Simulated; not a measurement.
# N6HfNa2H6, r2SCAN: a self-consistent calculation at fixed positions

Program: an electronic-structure code (development build), plane waves with its own PAW datasets. The cell is a known structure type with other elements put in, at an estimated volume. It was generated, and needn't be a real material.

## Input

Lengths are in Å, energies in eV and positions fractional. Keys for the starting density, mixing and convergence are left out.

```yaml
crystal:
  lattice:
    - [3.010574, 1.738156, 4.750897]
    - [-3.010574, 1.738156, 4.750897]
    - [0.0, -3.476312, 4.750897]
  atoms:
    - { symbol: "N", position: [0.587, 0.866, 0.29] }
    - { symbol: "N", position: [0.29, 0.587, 0.866] }
    - { symbol: "N", position: [0.866, 0.29, 0.587] }
    - { symbol: "N", position: [0.413, 0.134, 0.71] }
    - { symbol: "N", position: [0.71, 0.413, 0.134] }
    - { symbol: "N", position: [0.134, 0.71, 0.413] }
    - { symbol: Hf, position: [0.5, 0.5, 0.5] }
    - { symbol: Na, position: [0.8323, 0.8324, 0.8323] }
    - { symbol: Na, position: [0.1677, 0.1676, 0.1677] }
    - { symbol: H, position: [0.64, 0.94, 0.37] }
    - { symbol: H, position: [0.37, 0.64, 0.94] }
    - { symbol: H, position: [0.94, 0.37, 0.64] }
    - { symbol: H, position: [0.36, 0.06, 0.63] }
    - { symbol: H, position: [0.63, 0.36, 0.06] }
    - { symbol: H, position: [0.06, 0.63, 0.36] }
kpoints:
  mp_grid: { grid: [4, 4, 4], shift: [0.0, 0.0, 0.0] }
magnetization:
  spin_polarized: false
scf:
  occupations: { method: fermi_dirac, width: 0.1102 }
  lower_state_search: "off"
hamiltonian:
  pseudopotentials: { kind: paw }
  xc: r2scan
basis:
  ecutwfc: 500
```

## Result

- Free energy: -21109.9598 eV per cell, -1407.3307 eV per atom (its zero depends on the PAW datasets)
- Energy extrapolated to zero smearing: -21109.7962 eV per cell
- Valence electrons: 80
- k-points at the start of the run: 36
- Spin: not polarised

Electrons near each atom are the smooth valence density's integral over a sphere (radii in Å: N 1.02, Hf 1.40, Na 1.40, H 0.66). The spheres may overlap, only waves up to 11 Å⁻¹ are summed, and the values aren't ionic charges.

| Atom | Electrons |
|---|---|
| N 1 | 4.93 |
| N 2 | 4.93 |
| N 3 | 4.93 |
| N 4 | 4.93 |
| N 5 | 4.93 |
| N 6 | 4.93 |
| Hf 7 | 24.66 |
| Na 8 | 8.43 |
| Na 9 | 8.43 |
| H 10 | 1.03 |
| H 11 | 1.03 |
| H 12 | 1.03 |
| H 13 | 1.03 |
| H 14 | 1.03 |
| H 15 | 1.03 |

Long-wave Fourier components of the smooth valence density, as its integral over the cell times exp(-iG·r), in electrons:

| h k l | d, Å | Re | Im |
|---|---|---|---|
| 0 0 1 | 4.897 | -18.5 | 0.00 |
| 0 1 0 | 4.897 | -18.5 | 0.00 |
| 1 0 0 | 4.897 | -18.5 | 0.00 |
| 1 1 1 | 4.751 | -34.0 | 0.00 |
| 1 1 0 | 4.208 | 15.3 | 0.00 |
| 0 1 1 | 4.208 | 15.3 | 0.00 |
| 1 0 1 | 4.208 | 15.3 | 0.00 |
| 0 1 -1 | 3.011 | 19.9 | 0.00 |
| 1 0 -1 | 3.011 | 19.9 | 0.00 |
| 1 -1 0 | 3.011 | 19.9 | 0.00 |
| 1 1 2 | 2.942 | 8.36 | 0.00 |
| 1 2 1 | 2.942 | 8.35 | 0.00 |
| 2 1 1 | 2.942 | 8.36 | 0.00 |
| 1 1 -1 | 2.565 | -5.18 | 0.00 |

This state isn't known to be the ground state.
